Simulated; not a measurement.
# Al2O2Cl2, a composed functional: a self-consistent calculation at fixed positions

Program: an electronic-structure code (development build), plane waves with its own PAW datasets. The cell is strained, with displaced atoms. It was generated, and needn't be a real material.

## Input

Lengths are in Å, energies in eV and positions fractional. Keys for the starting density, mixing and convergence are left out.

```yaml
crystal:
  lattice:
    - [3.74898, -0.04208, -0.025174]
    - [-0.041964, 3.582875, -0.096476]
    - [-0.053338, -0.204978, 7.573684]
  atoms:
    - { symbol: Al, position: [0.005059, 0.493703, 0.091443] }
    - { symbol: Al, position: [0.539997, 0.938822, 0.941023] }
    - { symbol: O, position: [0.000672, 0.98601, 0.93725] }
    - { symbol: O, position: [0.534259, 0.496884, 0.05991] }
    - { symbol: Cl, position: [0.978466, 0.961361, 0.309611] }
    - { symbol: Cl, position: [0.5277, 0.544221, 0.713313] }
kpoints:
  mp_grid: { grid: [5, 5, 3], shift: [0.0, 0.5, 0.0] }
magnetization:
  spin_polarized: false
scf:
  occupations: { method: fermi_dirac }
  lower_state_search: "off"
hamiltonian:
  pseudopotentials: { kind: paw }
  xc: { exchange: { slater: 0.85, pbe: 0.15 }, correlation: pbesol }
basis:
  ecutwfc: 420
```

## Result

- Free energy: -4199.1419 eV per cell, -699.8570 eV per atom (its zero depends on the PAW datasets)
- Energy extrapolated to zero smearing: -4199.1419 eV per cell
- Valence electrons: 32
- k-points at the start of the run: 38
- Spin: not polarised

Electrons near each atom are the smooth valence density's integral over a sphere (radii in Å: Al 1.40, O 0.95, Cl 1.28). The spheres may overlap, only waves up to 11 Å⁻¹ are summed, and the values aren't ionic charges.

| Atom | Electrons |
|---|---|
| Al 1 | 2.94 |
| Al 2 | 3.48 |
| O 3 | 5.75 |
| O 4 | 5.81 |
| Cl 5 | 6.18 |
| Cl 6 | 6.24 |

Long-wave Fourier components of the smooth valence density, as its integral over the cell times exp(-iG·r), in electrons:

| h k l | d, Å | Re | Im |
|---|---|---|---|
| 0 0 1 | 7.565 | 10.7 | 0.08 |
| 0 0 2 | 3.782 | 0.70 | 0.96 |
| 1 0 0 | 3.748 | 0.14 | 2.68 |
| 0 1 0 | 3.578 | -0.06 | 2.96 |
| 1 0 -1 | 3.378 | -0.64 | 5.41 |
| 1 0 1 | 3.339 | -0.33 | -3.70 |
| 0 1 -1 | 3.305 | -0.08 | 3.19 |
| 0 1 1 | 3.169 | -1.00 | -3.10 |
| 1 0 -2 | 2.682 | -0.19 | -8.35 |
| 0 1 -2 | 2.673 | 0.89 | -10.1 |
| 1 0 2 | 2.643 | 0.87 | 8.19 |
| 1 -1 0 | 2.619 | 13.4 | -1.16 |
| 1 1 0 | 2.558 | 12.5 | -0.72 |
| 0 1 2 | 2.532 | -0.15 | 7.52 |

This state isn't known to be the ground state.
